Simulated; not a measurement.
# Bi2IO3Lu, PBE: a self-consistent calculation at fixed positions

Program: an electronic-structure code (development build), plane waves with its own PAW datasets. The cell is a crystal's, with a point defect. It was generated, and needn't be a real material.

## Input

Lengths are in Å, energies in eV and positions fractional. Keys for the starting density, mixing and convergence are left out.

```yaml
crystal:
  lattice:
    - [3.902533, -0.017149, -0.055861]
    - [-0.017149, 3.939221, -0.037175]
    - [-0.137716, -0.091648, 9.688792]
  atoms:
    - { symbol: Bi, position: [0.512863, 0.490776, 0.743424] }
    - { symbol: Bi, position: [0.547057, 0.455773, 0.255824] }
    - { symbol: I, position: [0.977092, 0.038545, 0.518165] }
    - { symbol: O, position: [0.551132, 0.953897, 0.856224] }
    - { symbol: O, position: [0.011453, 0.522427, 0.844249] }
    - { symbol: O, position: [0.532261, 0.975511, 0.152752] }
    - { symbol: Lu, position: [0.973568, 0.025073, 0.015199] }
kpoints:
  mp_grid: { grid: [5, 5, 2], shift: [0.5, 0.0, 0.0] }
magnetization:
  spin_polarized: false
scf:
  occupations: { method: fermi_dirac }
  lower_state_search: "off"
hamiltonian:
  pseudopotentials: { kind: paw }
  xc: pbe
basis:
  ecutwfc: 420
```

## Result

- Free energy: -48743.0040 eV per cell, -6963.2863 eV per atom (its zero depends on the PAW datasets)
- Energy extrapolated to zero smearing: -48742.9803 eV per cell
- Valence electrons: 90
- k-points at the start of the run: 26
- Spin: not polarised

Electrons near each atom are the smooth valence density's integral over a sphere (radii in Å: Bi 1.40, I 1.40, O 0.95, Lu 1.40). The spheres may overlap, only waves up to 11 Å⁻¹ are summed, and the values aren't ionic charges.

| Atom | Electrons |
|---|---|
| Bi 1 | 12.81 |
| Bi 2 | 12.77 |
| I 3 | 15.11 |
| O 4 | 5.69 |
| O 5 | 5.67 |
| O 6 | 5.70 |
| Lu 7 | 22.78 |

Long-wave Fourier components of the smooth valence density, as its integral over the cell times exp(-iG·r), in electrons:

| h k l | d, Å | Re | Im |
|---|---|---|---|
| 0 0 1 | 9.684 | 16.9 | 4.24 |
| 0 0 2 | 4.842 | 6.31 | -1.92 |
| 0 1 0 | 3.939 | 16.7 | -6.37 |
| 1 0 0 | 3.901 | 7.47 | 10.9 |
| 0 1 -1 | 3.673 | 14.2 | 6.73 |
| 1 0 -1 | 3.655 | 2.89 | -0.85 |
| 0 1 1 | 3.624 | 8.01 | -3.29 |
| 1 0 1 | 3.583 | 6.80 | 6.18 |
| 0 0 3 | 3.228 | -4.52 | 0.34 |
| 0 1 -2 | 3.084 | 44.0 | 6.35 |
| 1 0 -2 | 3.081 | 42.7 | 2.02 |
| 0 1 2 | 3.027 | 38.9 | -12.5 |
| 1 0 2 | 2.996 | 42.9 | -0.40 |
| 1 -1 0 | 2.784 | 25.6 | 7.58 |

This state isn't known to be the ground state.
